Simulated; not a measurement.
# Sc2Ni4, HSE06: a self-consistent calculation at fixed positions

Program: an electronic-structure code (development build), plane waves with its own PAW datasets. The cell is a known structure type with other elements put in, at an estimated volume. It was generated, and needn't be a real material.

## Input

Lengths are in Å, energies in eV and positions fractional. Keys for the starting density, mixing and convergence are left out.

```yaml
crystal:
  lattice:
    - [0.0, 3.489942, 3.489942]
    - [3.489942, 0.0, 3.489942]
    - [3.489942, 3.489942, 0.0]
  atoms:
    - { symbol: Sc, position: [0.0, 0.0, 0.0] }
    - { symbol: Sc, position: [0.25, 0.25, 0.25] }
    - { symbol: Ni, position: [0.625, 0.625, 0.625], spin: 2.0 }
    - { symbol: Ni, position: [0.125, 0.625, 0.625], spin: 2.0 }
    - { symbol: Ni, position: [0.625, 0.625, 0.125], spin: 2.0 }
    - { symbol: Ni, position: [0.625, 0.125, 0.625], spin: 2.0 }
kpoints:
  mp_grid: { grid: [5, 5, 5], shift: [0, 0, 0] }
magnetization:
  spin_polarized: true
scf:
  occupations: { method: fermi_dirac }
hamiltonian:
  pseudopotentials: { kind: paw }
  xc: hse06
basis:
  ecutwfc: 420
```

## Result

- Free energy: -27625.1465 eV per cell, -4604.1911 eV per atom (its zero depends on the PAW datasets)
- Energy extrapolated to zero smearing: -27625.0940 eV per cell
- Valence electrons: 94
- k-points at the start of the run: 10
- Spin: collinear
- Total spin moment of the cell: about 0.1 μB

Electrons near each atom are the smooth valence density's integral over a sphere (radii in Å: Sc 1.40, Ni 1.38). The spheres may overlap, only waves up to 11 Å⁻¹ are summed, and the values aren't ionic charges. The spin moments are the program's own, from other spheres that don't overlap.

| Atom | Electrons | Spin moment, μB |
|---|---|---|
| Sc 1 | 9.39 | -0.35 |
| Sc 2 | 9.39 | -0.35 |
| Ni 3 | 17.93 | 0.43 |
| Ni 4 | 17.93 | 0.43 |
| Ni 5 | 17.93 | 0.43 |
| Ni 6 | 17.93 | 0.43 |

Long-wave Fourier components of the smooth valence density, as its integral over the cell times exp(-iG·r), in electrons:

| h k l | d, Å | Re | Im |
|---|---|---|---|
| 0 0 1 | 4.030 | -14.0 | 14.0 |
| 0 1 0 | 4.030 | -14.0 | 14.0 |
| 1 0 0 | 4.030 | -14.0 | 14.0 |
| 1 1 1 | 4.030 | -14.0 | -14.0 |
| 0 1 -1 | 2.468 | 10.3 | 0.00 |
| 1 0 -1 | 2.468 | 10.3 | 0.00 |
| 1 1 2 | 2.468 | 10.3 | 0.00 |
| 1 -1 0 | 2.468 | 10.3 | 0.00 |
| 1 2 1 | 2.468 | 10.3 | 0.00 |
| 2 1 1 | 2.468 | 10.3 | 0.00 |
| 0 1 2 | 2.104 | 19.8 | 19.8 |
| 0 2 1 | 2.104 | 19.8 | 19.8 |
| 1 0 2 | 2.104 | 19.8 | 19.8 |
| 1 1 -1 | 2.104 | 19.8 | -19.8 |

This state isn't known to be the ground state.
